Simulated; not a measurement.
# Ce4Rh4Sb4, PBE: a self-consistent calculation at fixed positions

Program: an electronic-structure code (development build), plane waves with its own PAW datasets. The cell is strained, with displaced atoms. It was generated, and needn't be a real material.

## Input

Lengths are in Å, energies in eV and positions fractional. Keys for the starting density, mixing and convergence are left out.

```yaml
crystal:
  lattice:
    - [7.489545, 0.01718, 0.010522]
    - [0.010699, 4.666819, -0.019185]
    - [0.011149, -0.032644, 7.915907]
  atoms:
    - { symbol: Ce, position: [0.018446, 0.253014, 0.701463] }
    - { symbol: Ce, position: [0.487147, 0.749248, 0.200232] }
    - { symbol: Ce, position: [0.505372, 0.258619, 0.800781] }
    - { symbol: Ce, position: [0.983778, 0.748229, 0.300545] }
    - { symbol: Rh, position: [0.304652, 0.248965, 0.417025] }
    - { symbol: Rh, position: [0.196603, 0.755122, 0.916856] }
    - { symbol: Rh, position: [0.802677, 0.25494, 0.086414] }
    - { symbol: Rh, position: [0.696745, 0.748498, 0.581798] }
    - { symbol: Sb, position: [0.188823, 0.242113, 0.092104] }
    - { symbol: Sb, position: [0.30911, 0.748381, 0.593534] }
    - { symbol: Sb, position: [0.687407, 0.248729, 0.406283] }
    - { symbol: Sb, position: [0.81005, 0.75215, 0.915137] }
kpoints:
  mp_grid: { grid: [3, 4, 3], shift: [0.5, 0.0, 0.5] }
magnetization:
  spin_polarized: false
scf:
  occupations: { method: fermi_dirac }
  lower_state_search: "off"
hamiltonian:
  pseudopotentials: { kind: paw }
  xc: pbe
basis:
  ecutwfc: 420
```

## Result

- Free energy: -77863.4861 eV per cell, -6488.6238 eV per atom (its zero depends on the PAW datasets)
- Energy extrapolated to zero smearing: -77863.1302 eV per cell
- Valence electrons: 176
- k-points at the start of the run: 19
- Spin: not polarised

Electrons near each atom are the smooth valence density's integral over a sphere (radii in Å: Ce 1.40, Rh 1.40, Sb 1.40). The spheres may overlap, only waves up to 11 Å⁻¹ are summed, and the values aren't ionic charges.

| Atom | Electrons |
|---|---|
| Ce 1 | 9.31 |
| Ce 2 | 9.32 |
| Ce 3 | 9.31 |
| Ce 4 | 9.32 |
| Rh 5 | 16.26 |
| Rh 6 | 16.28 |
| Rh 7 | 16.28 |
| Rh 8 | 16.23 |
| Sb 9 | 13.29 |
| Sb 10 | 13.29 |
| Sb 11 | 13.29 |
| Sb 12 | 13.27 |

Long-wave Fourier components of the smooth valence density, as its integral over the cell times exp(-iG·r), in electrons:

| h k l | d, Å | Re | Im |
|---|---|---|---|
| 0 0 1 | 7.916 | 0.32 | -0.91 |
| 1 0 0 | 7.489 | -0.29 | -0.62 |
| 1 0 1 | 5.448 | 23.6 | 0.06 |
| 1 0 -1 | 5.433 | 19.8 | 0.11 |
| 0 1 0 | 4.667 | -0.01 | 0.03 |
| 0 1 -1 | 4.035 | 24.7 | 0.62 |
| 0 1 1 | 4.006 | -23.6 | -0.15 |
| 1 1 0 | 3.969 | -0.20 | -0.82 |
| 0 0 2 | 3.958 | 22.1 | -0.39 |
| 1 -1 0 | 3.953 | 1.14 | -1.50 |
| 2 0 0 | 3.745 | -44.9 | 0.06 |
| 1 1 -1 | 3.556 | 9.43 | -1.29 |
| 1 -1 1 | 3.548 | -9.05 | -0.26 |
| 1 1 1 | 3.540 | 9.10 | -0.82 |

This state isn't known to be the ground state.
